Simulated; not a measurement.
# YbSi2Pd2, r2SCAN: a self-consistent calculation at fixed positions

Program: an electronic-structure code (development build), plane waves with its own PAW datasets. The cell is a known structure type with other elements put in, then strained and with its atoms displaced. It was generated, and needn't be a real material.

## Input

Lengths are in Å, energies in eV and positions fractional. Keys for the starting density, mixing and convergence are left out.

```yaml
crystal:
  lattice:
    - [-0.041559, 4.258478, 0.002804]
    - [4.214021, -0.041559, -0.017421]
    - [2.106565, 2.105187, -4.873704]
  atoms:
    - { symbol: Yb, position: [0.969622, 0.985593, 0.970222] }
    - { symbol: Si, position: [0.357239, 0.410253, 0.236046] }
    - { symbol: Si, position: [0.599908, 0.63592, 0.777883] }
    - { symbol: Pd, position: [0.750158, 0.247417, 0.417321] }
    - { symbol: Pd, position: [0.236393, 0.832831, 0.458003] }
kpoints:
  mp_grid: { grid: [5, 5, 4], shift: [0.0, 0.5, 0.0] }
magnetization:
  spin_polarized: false
scf:
  occupations: { method: fermi_dirac }
  lower_state_search: standard
hamiltonian:
  pseudopotentials: { kind: paw }
  xc: r2scan
basis:
  ecutwfc: 500
```

## Result

- Free energy: -29058.7968 eV per cell, -5811.7594 eV per atom (its zero depends on the PAW datasets)
- Energy extrapolated to zero smearing: -29058.7218 eV per cell
- Valence electrons: 68
- k-points at the start of the run: 51
- Spin: not polarised

Electrons near each atom are the smooth valence density's integral over a sphere (radii in Å: Yb 1.40, Si 1.40, Pd 1.40). The spheres may overlap, only waves up to 11 Å⁻¹ are summed, and the values aren't ionic charges.

| Atom | Electrons |
|---|---|
| Yb 1 | 22.01 |
| Si 2 | 4.11 |
| Si 3 | 3.48 |
| Pd 4 | 17.63 |
| Pd 5 | 17.60 |

Long-wave Fourier components of the smooth valence density, as its integral over the cell times exp(-iG·r), in electrons:

| h k l | d, Å | Re | Im |
|---|---|---|---|
| 0 0 1 | 4.866 | -7.11 | -7.74 |
| 1 0 0 | 3.903 | 16.8 | 3.26 |
| 1 0 1 | 3.899 | 16.5 | 7.63 |
| 0 1 1 | 3.878 | 4.62 | 4.19 |
| 0 1 0 | 3.855 | 22.8 | 0.30 |
| 1 -1 0 | 3.025 | -2.86 | -4.26 |
| 1 1 1 | 2.966 | -4.75 | 3.32 |
| 1 0 -1 | 2.582 | 12.3 | 1.35 |
| 0 1 2 | 2.581 | 22.7 | 11.7 |
| 1 0 2 | 2.579 | 10.2 | 4.82 |
| 1 -1 -1 | 2.577 | 33.2 | -2.98 |
| 1 -1 1 | 2.561 | 29.8 | 16.8 |
| 0 1 -1 | 2.560 | 13.1 | 0.22 |
| 1 1 2 | 2.538 | 26.7 | 18.5 |

This state isn't known to be the ground state.
